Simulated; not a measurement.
# Zr2H2Br2, a composed functional: a self-consistent calculation at fixed positions

Program: an electronic-structure code (development build), plane waves with its own PAW datasets. The cell is a known structure type with other elements put in, at an estimated volume. It was generated, and needn't be a real material.

## Input

Lengths are in Å, energies in eV and positions fractional. Keys for the starting density, mixing and convergence are left out.

```yaml
crystal:
  lattice:
    - [4.085284, 0.0, 0.0]
    - [0.0, 3.554277, 0.0]
    - [0.0, 0.0, 8.636069]
  atoms:
    - { symbol: Zr, position: [0.0, 0.5, 0.095] }
    - { symbol: Zr, position: [0.5, 0.0, 0.905] }
    - { symbol: H, position: [0.0, 0.0, 0.965] }
    - { symbol: H, position: [0.5, 0.5, 0.035] }
    - { symbol: Br, position: [0.0, 0.0, 0.35] }
    - { symbol: Br, position: [0.5, 0.5, 0.65] }
kpoints:
  mp_grid: { grid: [3, 4, 1], shift: [0, 0, 0] }
magnetization:
  spin_polarized: false
scf:
  occupations: { method: gaussian, width: 0.0103 }
hamiltonian:
  pseudopotentials: { kind: paw }
  xc:
    exchange: pbe
    correlation: pbe
    exx: { coeff: 0.147, omega: 0.289 }
basis:
  ecutwfc: 420
```

## Result

The hybrid ran on the mesh above. Its free energy and density were then corrected to a 5×5×2 mesh, by adding the change that a PBE run showed between the two meshes.

- Free energy: -13974.6775 eV per cell, -2329.1129 eV per atom (its zero depends on the PAW datasets)
- Valence electrons: 40
- k-points at the start of the run: 6
- Spin: not polarised

Electrons near each atom are the smooth valence density's integral over a sphere (radii in Å: Zr 1.40, H 0.66, Br 1.40). The spheres may overlap, only waves up to 11 Å⁻¹ are summed, and the values aren't ionic charges.

| Atom | Electrons |
|---|---|
| Zr 1 | 9.98 |
| Zr 2 | 9.98 |
| H 3 | 0.72 |
| H 4 | 0.72 |
| Br 5 | 6.07 |
| Br 6 | 6.07 |

Long-wave Fourier components of the smooth valence density, as its integral over the cell times exp(-iG·r), in electrons:

| h k l | d, Å | Re | Im |
|---|---|---|---|
| 0 0 1 | 8.636 | 12.2 | 0.00 |
| 0 0 2 | 4.318 | 4.85 | 0.00 |
| 1 0 1 | 3.693 | 0.00 | -14.1 |
| 1 0 -1 | 3.693 | 0.00 | 14.1 |
| 0 1 1 | 3.287 | 0.00 | 1.93 |
| 0 1 -1 | 3.287 | 0.00 | -1.93 |
| 1 0 2 | 2.968 | 0.00 | -4.97 |
| 1 0 -2 | 2.968 | 0.00 | 4.97 |
| 0 0 3 | 2.879 | 4.00 | 0.00 |
| 0 1 2 | 2.744 | 0.00 | 14.7 |
| 0 1 -2 | 2.744 | 0.00 | -14.7 |
| 1 1 0 | 2.682 | -4.56 | 0.00 |
| 1 -1 0 | 2.682 | -4.56 | 0.00 |
| 1 1 1 | 2.561 | -9.04 | 0.00 |

This state isn't known to be the ground state.
